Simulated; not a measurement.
# Se4Tl2Fe2, PBE +U: a self-consistent calculation at fixed positions

Program: an electronic-structure code (development build), plane waves with its own PAW datasets. The cell is strained, with displaced atoms. It was generated, and needn't be a real material.

## Input

Lengths are in Å, energies in eV and positions fractional. Keys for the starting density, mixing and convergence are left out.

```yaml
crystal:
  lattice:
    - [-0.020534, 5.515449, 0.054752]
    - [6.067932, -2.780116, 0.035401]
    - [3.330403, -0.07507, -6.16317]
  atoms:
    - { symbol: Se, position: [0.535392, 0.064549, 0.711538] }
    - { symbol: Se, position: [0.465698, 0.921342, 0.29332] }
    - { symbol: Tl, position: [0.165586, 0.345861, 0.354102] }
    - { symbol: Tl, position: [0.847896, 0.677301, 0.624926] }
    - { symbol: Fe, position: [0.270321, 0.999834, 0.014218], spin: 4, spin_axis: [0.94928, -0.15482, 0.27367] }
    - { symbol: Fe, position: [0.741672, 0.987047, 0.002472], spin: 4, spin_axis: [-0.24363, -0.81804, -0.52101] }
    - { symbol: Se, position: [0.18862, 0.349134, 0.919163] }
    - { symbol: Se, position: [0.825312, 0.637213, 0.097434] }
kpoints:
  mp_grid: { grid: [4, 4, 3], shift: [0.0, 0.5, 0.0] }
magnetization:
  noncollinear: true
  spin_orbit: false
scf:
  occupations: { method: fermi_dirac }
hamiltonian:
  pseudopotentials: { kind: paw }
  xc: pbe
  hubbard:
    projectors: all-electron-ortho-atomic
    sites: [{ species: Fe, l: d, u_eff: 4.47 }]
basis:
  ecutwfc: 420
```

## Result

- Free energy: -53722.9590 eV per cell, -6715.3699 eV per atom (its zero depends on the PAW datasets)
- Energy extrapolated to zero smearing: -53722.9556 eV per cell
- Valence electrons: 122
- k-points at the start of the run: 48
- Spin: spinor wavefunctions
- Total spin moment of the cell: about (0.0, 0.0, 0.0) μB

Electrons near each atom are the smooth valence density's integral over a sphere (radii in Å: Se 1.40, Tl 1.40, Fe 1.40). The spheres may overlap, only waves up to 11 Å⁻¹ are summed, and the values aren't ionic charges. The spin moments are the program's own, under a smooth weight round each atom that overlaps its neighbours', so an atom can show some of a neighbour's spin and they needn't add up to the total.

| Atom | Electrons | Spin moment (x, y, z), μB |
|---|---|---|
| Se 1 | 15.10 | -0.02, -0.01, -0.01 |
| Se 2 | 15.20 | 0.04, 0.02, 0.03 |
| Tl 3 | 11.15 | 0.00, 0.00, 0.00 |
| Tl 4 | 11.12 | 0.00, 0.00, 0.00 |
| Fe 5 | 15.73 | 2.43, 1.37, 1.63 |
| Fe 6 | 15.63 | -2.45, -1.39, -1.64 |
| Se 7 | 15.05 | 0.01, 0.01, 0.01 |
| Se 8 | 15.04 | -0.01, -0.01, -0.01 |

Eigenvalues of the Hubbard occupation matrices (spin and orbital together):

- Fe 5 3d: 0.11 0.14 0.37 0.42 0.45 0.97 0.98 0.99 0.99 1.00
- Fe 6 3d: 0.11 0.14 0.36 0.41 0.46 0.97 0.98 0.99 0.99 1.00

Long-wave Fourier components of the smooth valence density, as its integral over the cell times exp(-iG·r), in electrons:

| h k l | d, Å | Re | Im |
|---|---|---|---|
| 0 0 1 | 6.196 | 31.8 | -3.62 |
| 0 1 1 | 5.523 | 24.1 | -0.06 |
| 0 1 0 | 5.359 | 25.6 | 2.26 |
| 1 0 0 | 4.909 | -7.04 | -0.78 |
| 1 -1 0 | 4.898 | -6.51 | 0.57 |
| 1 -1 -1 | 4.364 | 4.92 | -0.16 |
| 1 0 1 | 4.277 | 1.16 | -2.24 |
| 1 0 -1 | 3.527 | 10.9 | -0.38 |
| 0 1 2 | 3.474 | 25.3 | -1.68 |
| 1 -1 1 | 3.472 | 12.8 | 0.39 |
| 0 1 -1 | 3.353 | 1.93 | -2.80 |
| 1 -2 -1 | 3.257 | -19.6 | 2.71 |
| 1 1 1 | 3.227 | -25.4 | 0.65 |
| 0 0 2 | 3.098 | 11.2 | -3.06 |

This state isn't known to be the ground state.
